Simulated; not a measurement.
# TmAs, a composed functional: a self-consistent calculation at fixed positions

Program: an electronic-structure code (development build), plane waves with its own PAW datasets. The cell is a known structure type with other elements put in, then strained and with its atoms displaced. It was generated, and needn't be a real material.

## Input

Lengths are in Å, energies in eV and positions fractional. Keys for the starting density, mixing and convergence are left out.

```yaml
crystal:
  lattice:
    - [-0.017343, 2.810895, 2.923986]
    - [2.785984, -0.01238, 2.919024]
    - [2.775447, 2.795396, -0.001844]
  atoms:
    - { symbol: Tm, position: [0.991404, 0.94398, 0.005952] }
    - { symbol: As, position: [0.476214, 0.516494, 0.459988] }
kpoints:
  mp_grid: { grid: [6, 6, 6], shift: [0.5, 0.0, 0.0] }
magnetization:
  spin_polarized: false
scf:
  occupations: { method: fermi_dirac, width: 0.0336 }
  lower_state_search: "off"
hamiltonian:
  pseudopotentials: { kind: paw }
  xc: { exchange: { slater: 0.78, b88: 0.22 }, correlation: pbe }
basis:
  ecutwfc: 420
```

## Result

- Free energy: -17444.8729 eV per cell, -8722.4364 eV per atom (its zero depends on the PAW datasets)
- Energy extrapolated to zero smearing: -17444.8470 eV per cell
- Valence electrons: 38
- k-points at the start of the run: 108
- Spin: not polarised

Electrons near each atom are the smooth valence density's integral over a sphere (radii in Å: Tm 1.40, As 1.40). The spheres may overlap, only waves up to 11 Å⁻¹ are summed, and the values aren't ionic charges.

| Atom | Electrons |
|---|---|
| Tm 1 | 20.93 |
| As 2 | 14.20 |

Long-wave Fourier components of the smooth valence density, as its integral over the cell times exp(-iG·r), in electrons:

| h k l | d, Å | Re | Im |
|---|---|---|---|
| 1 0 0 | 3.293 | 5.94 | -0.71 |
| 0 1 0 | 3.285 | 4.88 | 6.83 |
| 0 0 1 | 3.268 | 6.16 | -3.28 |
| 1 1 1 | 3.265 | 5.19 | 2.82 |
| 1 1 0 | 2.922 | 24.1 | 6.55 |
| 1 0 1 | 2.809 | 23.9 | 4.02 |
| 0 1 1 | 2.789 | 23.7 | 6.04 |
| 2 1 1 | 2.026 | 17.2 | 7.93 |
| 0 1 -1 | 2.024 | 17.6 | 1.94 |
| 1 0 -1 | 2.020 | 18.8 | 0.34 |
| 1 2 1 | 2.015 | 15.8 | 9.08 |
| 1 -1 0 | 1.989 | 17.8 | -1.61 |
| 1 1 2 | 1.970 | 16.7 | 7.36 |
| 2 1 0 | 1.751 | 2.98 | 3.24 |

This state isn't known to be the ground state.
